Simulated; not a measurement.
# Zr2Ge4, PBE: a self-consistent calculation at fixed positions

Program: an electronic-structure code (development build), plane waves with its own PAW datasets. The cell is a known structure type with other elements put in, then strained and with its atoms displaced. It was generated, and needn't be a real material.

## Input

Lengths are in Å, energies in eV and positions fractional. Keys for the starting density, mixing and convergence are left out.

```yaml
crystal:
  lattice:
    - [3.767315, -0.033604, 0.019078]
    - [1.949732, -7.342097, -0.010303]
    - [-0.0189, -0.009997, -3.664012]
  atoms:
    - { symbol: Zr, position: [0.113005, 0.760589, 0.793733] }
    - { symbol: Zr, position: [0.921035, 0.222396, 0.275209] }
    - { symbol: Ge, position: [0.744181, 0.50269, 0.732288] }
    - { symbol: Ge, position: [0.275915, 0.4889, 0.196925] }
    - { symbol: Ge, position: [0.397783, 0.116271, 0.802064] }
    - { symbol: Ge, position: [0.562186, 0.865427, 0.262085] }
kpoints:
  mp_grid: { grid: [5, 3, 5], shift: [0.5, 0.0, 0.0] }
magnetization:
  spin_polarized: false
scf:
  occupations: { method: fermi_dirac }
  lower_state_search: "off"
hamiltonian:
  pseudopotentials: { kind: paw }
  xc: pbe
basis:
  ecutwfc: 420
```

## Result

- Free energy: -25549.5463 eV per cell, -4258.2577 eV per atom (its zero depends on the PAW datasets)
- Energy extrapolated to zero smearing: -25549.5237 eV per cell
- Valence electrons: 80
- k-points at the start of the run: 38
- Spin: not polarised

Electrons near each atom are the smooth valence density's integral over a sphere (radii in Å: Zr 1.40, Ge 1.40). The spheres may overlap, only waves up to 11 Å⁻¹ are summed, and the values aren't ionic charges.

| Atom | Electrons |
|---|---|
| Zr 1 | 10.41 |
| Zr 2 | 10.37 |
| Ge 3 | 13.41 |
| Ge 4 | 13.43 |
| Ge 5 | 13.30 |
| Ge 6 | 13.27 |

Long-wave Fourier components of the smooth valence density, as its integral over the cell times exp(-iG·r), in electrons:

| h k l | d, Å | Re | Im |
|---|---|---|---|
| 0 1 0 | 7.324 | -5.18 | 0.50 |
| 1 1 0 | 3.664 | -9.44 | -4.34 |
| 0 0 1 | 3.664 | 5.82 | -0.20 |
| 0 2 0 | 3.662 | 7.00 | -0.42 |
| 1 0 0 | 3.632 | -8.63 | -3.51 |
| 0 1 1 | 3.284 | 0.17 | -0.96 |
| 0 1 -1 | 3.269 | -0.86 | 0.58 |
| 1 2 0 | 3.009 | -17.5 | -2.25 |
| 1 -1 0 | 2.957 | -7.67 | 0.27 |
| 1 1 -1 | 2.602 | -6.88 | 6.72 |
| 0 2 1 | 2.597 | 18.1 | -0.34 |
| 1 0 -1 | 2.594 | 1.58 | -8.89 |
| 0 2 -1 | 2.583 | -14.7 | -5.07 |
| 1 1 1 | 2.580 | 3.89 | 5.26 |

This state isn't known to be the ground state.
